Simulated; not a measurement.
# Sr2Cr2Si2Se8, r2SCAN: a self-consistent calculation at fixed positions

Program: an electronic-structure code (development build), plane waves with its own PAW datasets. The cell is a known structure type with other elements put in, at an estimated volume. It was generated, and needn't be a real material.

## Input

Lengths are in Å, energies in eV and positions fractional. Keys for the starting density, mixing and convergence are left out.

```yaml
crystal:
  lattice:
    - [-10.532945, 0.0, 0.0]
    - [0.0, -5.201424, 3.262651]
    - [0.0, 5.201424, 3.262651]
  atoms:
    - { symbol: Sr, position: [0.0, 0.0, 0.0] }
    - { symbol: Sr, position: [0.5, 0.0, 0.0] }
    - { symbol: Cr, position: [0.25, 0.61211, 0.27383], spin: 3.0 }
    - { symbol: Cr, position: [0.75, 0.27383, 0.61211], spin: 3.0 }
    - { symbol: Si, position: [0.25, 0.2701, 0.7057] }
    - { symbol: Si, position: [0.75, 0.7057, 0.2701] }
    - { symbol: Se, position: [0.5834, 0.9133, 0.4641] }
    - { symbol: Se, position: [0.4166, 0.4641, 0.9133] }
    - { symbol: Se, position: [0.9166, 0.9133, 0.4641] }
    - { symbol: Se, position: [0.0834, 0.4641, 0.9133] }
    - { symbol: Se, position: [0.25, 0.9147, 0.7091] }
    - { symbol: Se, position: [0.75, 0.7091, 0.9147] }
    - { symbol: Se, position: [0.25, 0.1958, 0.3282] }
    - { symbol: Se, position: [0.75, 0.3282, 0.1958] }
kpoints:
  mp_grid: { grid: [2, 3, 3], shift: [0.5, 0.0, 0.0] }
magnetization:
  spin_polarized: true
scf:
  occupations: { method: fermi_dirac }
hamiltonian:
  pseudopotentials: { kind: paw }
  xc: r2scan
basis:
  ecutwfc: 500
```

## Result

- Free energy: -58993.1628 eV per cell, -4213.7973 eV per atom (its zero depends on the PAW datasets)
- Energy extrapolated to zero smearing: -58993.0873 eV per cell
- Valence electrons: 184
- k-points at the start of the run: 4
- Spin: collinear
- Total spin moment of the cell: about 8.0 μB

Electrons near each atom are the smooth valence density's integral over a sphere (radii in Å: Sr 1.40, Cr 1.40, Si 1.40, Se 1.40). The spheres may overlap, only waves up to 11 Å⁻¹ are summed, and the values aren't ionic charges. The spin moments are the program's own, from other spheres that don't overlap.

| Atom | Electrons | Spin moment, μB |
|---|---|---|
| Sr 1 | 8.02 | 0.01 |
| Sr 2 | 8.02 | 0.01 |
| Cr 3 | 12.90 | 3.57 |
| Cr 4 | 12.90 | 3.57 |
| Si 5 | 4.16 | 0.02 |
| Si 6 | 4.16 | 0.02 |
| Se 7 | 15.25 | -0.03 |
| Se 8 | 15.25 | -0.03 |
| Se 9 | 15.25 | -0.03 |
| Se 10 | 15.25 | -0.03 |
| Se 11 | 15.31 | -0.03 |
| Se 12 | 15.31 | -0.03 |
| Se 13 | 15.25 | -0.03 |
| Se 14 | 15.25 | -0.03 |

Long-wave Fourier components of the smooth valence density, as its integral over the cell times exp(-iG·r), in electrons:

| h k l | d, Å | Re | Im |
|---|---|---|---|
| 0 0 1 | 5.528 | 6.11 | -0.73 |
| 0 1 0 | 5.528 | 6.11 | -0.73 |
| 2 0 0 | 5.266 | -42.4 | 0.00 |
| 0 1 -1 | 5.201 | -29.1 | 0.00 |
| 1 0 1 | 4.895 | 2.72 | -5.65 |
| 1 0 -1 | 4.895 | -2.72 | -5.65 |
| 1 1 0 | 4.895 | -2.72 | 5.65 |
| 1 -1 0 | 4.895 | 2.72 | 5.65 |
| 1 1 -1 | 4.664 | -15.4 | 0.00 |
| 1 -1 1 | 4.664 | 15.4 | 0.00 |
| 2 0 1 | 3.813 | 14.7 | 11.7 |
| 2 0 -1 | 3.813 | 14.7 | -11.7 |
| 2 1 0 | 3.813 | 14.7 | 11.7 |
| 2 -1 0 | 3.813 | 14.7 | -11.7 |

This state isn't known to be the ground state.
